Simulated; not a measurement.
# BiRb2NaO6, a composed functional: a self-consistent calculation at fixed positions

Program: an electronic-structure code (development build), plane waves with its own PAW datasets. The cell is a known structure type with other elements put in, at an estimated volume, with no exact symmetry. It was generated, and needn't be a real material.

## Input

Lengths are in Å, energies in eV and positions fractional. Keys for the starting density, mixing and convergence are left out.

```yaml
crystal:
  lattice:
    - [0.11053792, 4.284733, 4.30992438]
    - [4.48996943, -0.00761854, 4.42808084]
    - [4.41650543, 4.32942645, 0.06584447]
  atoms:
    - { symbol: Bi, position: [0.99338, 0.988431, 0.005508] }
    - { symbol: Rb, position: [0.236988, 0.253767, 0.232504] }
    - { symbol: Rb, position: [0.73022, 0.761609, 0.757965] }
    - { symbol: Na, position: [0.503164, 0.485161, 0.505253] }
    - { symbol: O, position: [0.754554, 0.253586, 0.240434] }
    - { symbol: O, position: [0.24089, 0.771316, 0.21425] }
    - { symbol: O, position: [0.263696, 0.757649, 0.768675] }
    - { symbol: O, position: [0.776514, 0.245624, 0.772148] }
    - { symbol: O, position: [0.228651, 0.273216, 0.740292] }
    - { symbol: O, position: [0.732126, 0.774449, 0.254769] }
kpoints:
  mp_grid: { grid: [4, 4, 4], shift: [0.5, 0.5, 0.0] }
magnetization:
  spin_polarized: false
scf:
  occupations: { method: fermi_dirac }
  lower_state_search: "off"
hamiltonian:
  pseudopotentials: { kind: paw }
  xc:
    exchange: { pbe: { weight: 1.0, kappa: 1.143, mu: 0.1713 } }
    correlation: pbe
basis:
  ecutwfc: 420
```

## Result

- Free energy: -23658.9109 eV per cell, -2365.8911 eV per atom (its zero depends on the PAW datasets)
- Energy extrapolated to zero smearing: -23658.6720 eV per cell
- Valence electrons: 78
- k-points at the start of the run: 32
- Spin: not polarised

Electrons near each atom are the smooth valence density's integral over a sphere (radii in Å: Bi 1.40, Rb 1.40, Na 1.40, O 0.95). The spheres may overlap, only waves up to 11 Å⁻¹ are summed, and the values aren't ionic charges.

| Atom | Electrons |
|---|---|
| Bi 1 | 13.40 |
| Rb 2 | 7.49 |
| Rb 3 | 7.49 |
| Na 4 | 8.61 |
| O 5 | 5.42 |
| O 6 | 5.52 |
| O 7 | 5.48 |
| O 8 | 5.54 |
| O 9 | 5.39 |
| O 10 | 5.49 |

Long-wave Fourier components of the smooth valence density, as its integral over the cell times exp(-iG·r), in electrons:

| h k l | d, Å | Re | Im |
|---|---|---|---|
| 0 1 0 | 5.096 | 4.90 | 0.06 |
| 1 1 1 | 5.083 | 6.81 | 0.19 |
| 0 0 1 | 4.984 | 6.93 | -0.07 |
| 1 0 0 | 4.915 | 4.11 | 0.57 |
| 0 1 1 | 4.395 | 16.6 | 0.21 |
| 1 1 0 | 4.333 | 16.4 | -0.76 |
| 1 0 1 | 4.311 | 16.9 | -1.22 |
| 1 2 1 | 3.153 | 14.7 | 4.28 |
| 1 1 2 | 3.091 | 15.2 | 2.94 |
| 0 1 -1 | 3.075 | 14.6 | 3.30 |
| 1 -1 0 | 3.064 | 13.9 | 2.93 |
| 2 1 1 | 3.037 | 14.2 | 1.11 |
| 1 0 -1 | 3.022 | 14.0 | -0.28 |
| 1 2 2 | 2.677 | 3.40 | 0.28 |

This state isn't known to be the ground state.
